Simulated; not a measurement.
# Ga2, a composed functional: a self-consistent calculation at fixed positions

Program: an electronic-structure code (development build), plane waves with its own PAW datasets. The cell is strained, with displaced atoms. It was generated, and needn't be a real material.

## Input

Lengths are in Å, energies in eV and positions fractional. Keys for the starting density, mixing and convergence are left out.

```yaml
crystal:
  lattice:
    - [2.762835, -0.010336, -0.010604]
    - [1.396464, -3.997525, -0.038995]
    - [0.130082, -0.028303, -3.33249]
  atoms:
    - { symbol: Ga, position: [0.147593, 0.706877, 0.772419] }
    - { symbol: Ga, position: [0.859148, 0.27334, 0.199661] }
kpoints:
  mp_grid: { grid: [5, 3, 4], shift: [0, 0, 0] }
magnetization:
  spin_polarized: false
scf:
  occupations: { method: gaussian, width: 0.0715 }
hamiltonian:
  pseudopotentials: { kind: paw }
  xc:
    exchange: pbe
    correlation: pbe
    exx: { coeff: 0.289, omega: 0.176 }
basis:
  ecutwfc: 420
```

## Result

The hybrid ran on the mesh above. Its free energy and density were then corrected to a 7×5×5 mesh, by adding the change that a PBE run showed between the two meshes.

- Free energy: -7566.9353 eV per cell, -3783.4677 eV per atom (its zero depends on the PAW datasets)
- Valence electrons: 26
- k-points at the start of the run: 31
- Spin: not polarised

Electrons near each atom are the smooth valence density's integral over a sphere (radii in Å: Ga 1.40). The spheres may overlap, only waves up to 11 Å⁻¹ are summed, and the values aren't ionic charges.

| Atom | Electrons |
|---|---|
| Ga 1 | 11.97 |
| Ga 2 | 11.97 |

Long-wave Fourier components of the smooth valence density, as its integral over the cell times exp(-iG·r), in electrons:

| h k l | d, Å | Re | Im |
|---|---|---|---|
| 0 1 0 | 3.992 | -4.26 | -0.27 |
| 0 0 1 | 3.332 | 4.34 | 0.38 |
| 1 1 0 | 2.614 | 10.7 | 0.44 |
| 1 0 0 | 2.603 | 10.3 | -0.22 |
| 0 1 1 | 2.579 | -16.4 | -2.48 |
| 0 1 -1 | 2.537 | 14.8 | -0.38 |
| 1 1 1 | 2.104 | -8.57 | -1.11 |
| 1 0 1 | 2.087 | 12.9 | 0.86 |
| 1 0 -1 | 2.018 | -8.66 | 0.95 |
| 1 1 -1 | 2.012 | 12.4 | -0.58 |
| 0 2 0 | 1.996 | -12.5 | -1.56 |
| 1 2 0 | 1.922 | -11.8 | -1.22 |
| 1 -1 0 | 1.909 | -11.9 | 1.00 |
| 0 2 1 | 1.725 | 2.33 | 0.50 |

This state isn't known to be the ground state.
